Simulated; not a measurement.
# CeN, PBE: a self-consistent calculation at fixed positions

Program: an electronic-structure code (development build), plane waves with its own PAW datasets. The cell is strained, with displaced atoms. It was generated, and needn't be a real material.

## Input

Lengths are in Å, energies in eV and positions fractional. Keys for the starting density, mixing and convergence are left out.

```yaml
crystal:
  lattice:
    - [0.021721, 2.496184, 2.488783]
    - [2.498692, -0.001226, 2.51173]
    - [2.505083, 2.525522, -0.007617]
  atoms:
    - { symbol: Ce, position: [0.019091, 0.025004, 0.969425] }
    - { symbol: "N", position: [0.555113, 0.51667, 0.465917] }
kpoints:
  mp_grid: { grid: [6, 6, 6], shift: [0.5, 0.5, 0.0] }
magnetization:
  spin_polarized: true
scf:
  occupations: { method: fermi_dirac }
hamiltonian:
  pseudopotentials: { kind: paw }
  xc: pbe
basis:
  ecutwfc: 420
```

## Result

- Free energy: -6962.5326 eV per cell, -3481.2663 eV per atom (its zero depends on the PAW datasets)
- Energy extrapolated to zero smearing: -6962.4866 eV per cell
- Valence electrons: 17
- k-points at the start of the run: 108
- Spin: collinear, with every site's spin moment under 0.01 μB

Electrons near each atom are the smooth valence density's integral over a sphere (radii in Å: Ce 1.40, N 1.02). The spheres may overlap, only waves up to 11 Å⁻¹ are summed, and the values aren't ionic charges.

| Atom | Electrons |
|---|---|
| Ce 1 | 9.49 |
| N 2 | 4.83 |

Long-wave Fourier components of the smooth valence density, as its integral over the cell times exp(-iG·r), in electrons:

| h k l | d, Å | Re | Im |
|---|---|---|---|
| 0 0 1 | 2.906 | 0.93 | 0.10 |
| 0 1 0 | 2.896 | 0.88 | -0.32 |
| 1 1 1 | 2.894 | 0.99 | 0.43 |
| 1 0 0 | 2.861 | 1.03 | 0.64 |
| 1 0 1 | 2.511 | 6.06 | -0.17 |
| 1 1 0 | 2.504 | 5.64 | -2.14 |
| 0 1 1 | 2.491 | 5.97 | 0.43 |
| 0 1 -1 | 1.784 | 2.18 | -0.74 |
| 1 1 2 | 1.778 | 2.27 | 0.04 |
| 1 2 1 | 1.771 | 2.12 | -0.69 |
| 2 1 1 | 1.762 | 1.91 | -0.99 |
| 1 0 -1 | 1.760 | 1.90 | -1.02 |
| 1 -1 0 | 1.759 | 2.11 | -0.35 |
| 1 0 2 | 1.522 | -1.16 | -0.11 |

This state isn't known to be the ground state. An open f shell has many self-consistent states, and a run often ends in a higher one.
